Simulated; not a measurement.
# TiO2H2, r2SCAN50: a self-consistent calculation at fixed positions

Program: an electronic-structure code (development build), plane waves with its own PAW datasets. The cell is a known structure type with other elements put in, at an estimated volume. It was generated, and needn't be a real material.

## Input

Lengths are in Å, energies in eV and positions fractional. Keys for the starting density, mixing and convergence are left out.

```yaml
crystal:
  lattice:
    - [3.1037823, 0.0, 0.0]
    - [-1.55189115, 2.68795592, 0.0]
    - [0.0, 0.0, 4.71187277]
  atoms:
    - { symbol: Ti, position: [0.0, 0.0, 0.0], spin: 1.0 }
    - { symbol: O, position: [0.3333, 0.6667, 0.7813] }
    - { symbol: O, position: [0.6667, 0.3333, 0.2187] }
    - { symbol: H, position: [0.3616, 0.6384, 0.5839] }
    - { symbol: H, position: [0.6384, 0.3616, 0.4161] }
kpoints:
  mp_grid: { grid: [7, 7, 4], shift: [0, 0, 0] }
magnetization:
  spin_polarized: true
scf:
  occupations: { method: fermi_dirac }
hamiltonian:
  pseudopotentials: { kind: paw }
  xc: r2scan50
basis:
  ecutwfc: 500
```

## Result

- Free energy: -3672.9133 eV per cell, -734.5827 eV per atom (its zero depends on the PAW datasets)
- Energy extrapolated to zero smearing: -3672.9133 eV per cell
- Valence electrons: 26
- k-points at the start of the run: 60
- Spin: collinear
- Total spin moment of the cell: about 2.0 μB

Electrons near each atom are the smooth valence density's integral over a sphere (radii in Å: Ti 1.40, O 0.95, H 0.66). The spheres may overlap, only waves up to 11 Å⁻¹ are summed, and the values aren't ionic charges. The spin moments are the program's own, from other spheres that don't overlap.

| Atom | Electrons | Spin moment, μB |
|---|---|---|
| Ti 1 | 11.59 | 1.34 |
| O 2 | 6.05 | 0.01 |
| O 3 | 6.05 | 0.01 |
| H 4 | 1.13 | 0.01 |
| H 5 | 1.13 | 0.01 |

Long-wave Fourier components of the smooth valence density, as its integral over the cell times exp(-iG·r), in electrons:

| h k l | d, Å | Re | Im |
|---|---|---|---|
| 0 0 1 | 4.712 | 10.4 | 0.00 |
| 0 1 0 | 2.688 | 2.03 | 0.00 |
| 1 0 0 | 2.688 | 2.03 | 0.00 |
| 1 -1 0 | 2.688 | 2.50 | 0.00 |
| 0 0 2 | 2.356 | -0.79 | 0.00 |
| 0 1 1 | 2.335 | -1.05 | 0.00 |
| 0 1 -1 | 2.335 | 12.3 | 0.00 |
| 1 0 1 | 2.335 | 12.3 | 0.00 |
| 1 0 -1 | 2.335 | -1.05 | 0.00 |
| 1 -1 1 | 2.335 | -1.27 | 0.00 |
| 1 -1 -1 | 2.335 | 12.1 | 0.00 |
| 0 1 2 | 1.772 | 4.98 | 0.00 |
| 0 1 -2 | 1.772 | 7.70 | 0.00 |
| 1 0 2 | 1.772 | 7.70 | 0.00 |

This state isn't known to be the ground state. A hybrid can settle in a wrong state on a partly filled d or f shell, so these values are doubtful.
